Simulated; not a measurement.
# Os2As4Pb3Ce, PBE: a self-consistent calculation at fixed positions

Program: an electronic-structure code (development build), plane waves with its own PAW datasets. The cell is a stack of two films. It was generated, and needn't be a real material.

## Input

Lengths are in Å, energies in eV and positions fractional. Keys for the starting density, mixing and convergence are left out.

```yaml
crystal:
  lattice:
    - [5.151547, 0.023476, 0.09026]
    - [0.025231, 5.572712, -0.076043]
    - [0.148203, -0.116173, 8.752397]
  atoms:
    - { symbol: Os, position: [0.902855, 0.490633, 0.11244] }
    - { symbol: Os, position: [0.45743, 0.976734, 0.284235] }
    - { symbol: As, position: [0.078585, 0.85948, 0.096203] }
    - { symbol: As, position: [0.733058, 0.141188, 0.118099] }
    - { symbol: As, position: [0.585578, 0.605101, 0.316575] }
    - { symbol: As, position: [0.246407, 0.370236, 0.281068] }
    - { symbol: Pb, position: [0.438091, 0.195498, 0.826706] }
    - { symbol: Pb, position: [0.952421, 0.725857, 0.830939] }
    - { symbol: Pb, position: [0.917339, 0.182654, 0.597775] }
    - { symbol: Ce, position: [0.422023, 0.718083, 0.597737] }
kpoints:
  mp_grid: { grid: [4, 3, 2], shift: [0.0, 0.0, 0.5] }
magnetization:
  spin_polarized: false
scf:
  occupations: { method: fermi_dirac }
  lower_state_search: "off"
hamiltonian:
  pseudopotentials: { kind: paw }
  xc: pbe
basis:
  ecutwfc: 420
```

## Result

- Free energy: -84482.3867 eV per cell, -8448.2387 eV per atom (its zero depends on the PAW datasets)
- Energy extrapolated to zero smearing: -84482.1910 eV per cell
- Valence electrons: 146
- k-points at the start of the run: 12
- Spin: not polarised

Electrons near each atom are the smooth valence density's integral over a sphere (radii in Å: Os 1.40, As 1.40, Pb 1.40, Ce 1.40). The spheres may overlap, only waves up to 11 Å⁻¹ are summed, and the values aren't ionic charges.

| Atom | Electrons |
|---|---|
| Os 1 | 15.36 |
| Os 2 | 15.23 |
| As 3 | 14.49 |
| As 4 | 14.92 |
| As 5 | 14.88 |
| As 6 | 14.40 |
| Pb 7 | 11.99 |
| Pb 8 | 12.18 |
| Pb 9 | 11.95 |
| Ce 10 | 9.40 |

Long-wave Fourier components of the smooth valence density, as its integral over the cell times exp(-iG·r), in electrons:

| h k l | d, Å | Re | Im |
|---|---|---|---|
| 0 0 1 | 8.746 | 14.9 | -32.8 |
| 0 1 0 | 5.571 | 2.16 | -1.60 |
| 1 0 0 | 5.149 | -0.21 | 5.11 |
| 0 1 -1 | 4.758 | 5.17 | -6.35 |
| 0 1 1 | 4.642 | 3.55 | 7.50 |
| 1 0 1 | 4.506 | 20.9 | 19.1 |
| 0 0 2 | 4.373 | -28.4 | -16.2 |
| 1 0 -1 | 4.372 | 20.6 | -2.28 |
| 1 1 0 | 3.800 | -3.40 | 2.80 |
| 1 -1 0 | 3.763 | -9.24 | -5.73 |
| 1 -1 1 | 3.513 | -3.85 | -26.7 |
| 1 1 1 | 3.494 | -13.2 | 28.2 |
| 0 1 -2 | 3.486 | 11.1 | 12.2 |
| 1 1 -1 | 3.476 | 6.58 | 16.5 |

This state isn't known to be the ground state.
